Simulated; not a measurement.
# Y6O2Cu2, PBE with on-site exact exchange: a self-consistent calculation at fixed positions

Program: an electronic-structure code (development build), plane waves with its own PAW datasets. The cell is a known structure type with other elements put in, at an estimated volume. It was generated, and needn't be a real material.

## Input

Lengths are in Å, energies in eV and positions fractional. Keys for the starting density, mixing and convergence are left out.

```yaml
crystal:
  lattice:
    - [4.73543407, 4.73543407, 0.0]
    - [0.0, 4.73543407, 4.73543407]
    - [4.73543407, 0.0, 4.73543407]
  atoms:
    - { symbol: "Y", position: [0.0, 0.5, 0.0] }
    - { symbol: "Y", position: [0.5, 0.0, 0.5] }
    - { symbol: "Y", position: [0.0, 0.0, 0.5] }
    - { symbol: "Y", position: [0.5, 0.5, 0.0] }
    - { symbol: "Y", position: [0.0, 0.5, 0.5] }
    - { symbol: "Y", position: [0.5, 0.0, 0.0] }
    - { symbol: O, position: [0.25, 0.25, 0.25] }
    - { symbol: O, position: [0.75, 0.75, 0.75] }
    - { symbol: Cu, position: [0.0, 0.0, 0.0] }
    - { symbol: Cu, position: [0.5, 0.5, 0.5] }
kpoints:
  mp_grid: { grid: [4, 4, 4], shift: [0.0, 0.0, 0.0] }
magnetization:
  spin_polarized: true
scf:
  occupations: { method: fermi_dirac, width: 0.1256 }
hamiltonian:
  pseudopotentials: { kind: paw }
  xc: pbe
  hubbard:
    projectors: all-electron-ortho-atomic
    sites: [{ species: Cu, l: d, exx: { coeff: 0.12 } }]
basis:
  ecutwfc: 420
```

## Result

- Free energy: -37472.4210 eV per cell, -3747.2421 eV per atom (its zero depends on the PAW datasets)
- Energy extrapolated to zero smearing: -37472.1871 eV per cell
- Valence electrons: 116
- k-points at the start of the run: 8
- Spin: collinear, with every site's spin moment under 0.01 μB

Electrons near each atom are the smooth valence density's integral over a sphere (radii in Å: Y 1.40, O 0.95, Cu 1.40). The spheres may overlap, only waves up to 11 Å⁻¹ are summed, and the values aren't ionic charges.

| Atom | Electrons |
|---|---|
| Y 1 | 8.98 |
| Y 2 | 8.98 |
| Y 3 | 8.98 |
| Y 4 | 8.98 |
| Y 5 | 8.98 |
| Y 6 | 8.98 |
| O 7 | 5.73 |
| O 8 | 5.73 |
| Cu 9 | 18.25 |
| Cu 10 | 18.25 |

Long-wave Fourier components of the smooth valence density, as its integral over the cell times exp(-iG·r), in electrons:

| h k l | d, Å | Re | Im |
|---|---|---|---|
| 0 1 1 | 4.735 | 7.94 | 0.00 |
| 1 0 1 | 4.735 | 7.94 | 0.00 |
| 1 1 0 | 4.735 | 7.94 | 0.00 |
| 0 1 -1 | 3.349 | 28.2 | 0.00 |
| 1 0 -1 | 3.349 | 28.2 | 0.00 |
| 1 1 2 | 3.349 | 28.2 | 0.00 |
| 1 2 1 | 3.349 | 28.2 | 0.00 |
| 1 -1 0 | 3.349 | 28.2 | 0.00 |
| 2 1 1 | 3.349 | 28.2 | 0.00 |
| 0 0 2 | 2.734 | 47.4 | 0.00 |
| 0 2 0 | 2.734 | 47.4 | 0.00 |
| 2 0 0 | 2.734 | 47.4 | 0.00 |
| 2 2 2 | 2.734 | 47.4 | 0.00 |
| 0 2 2 | 2.368 | 56.0 | 0.00 |

This state isn't known to be the ground state.
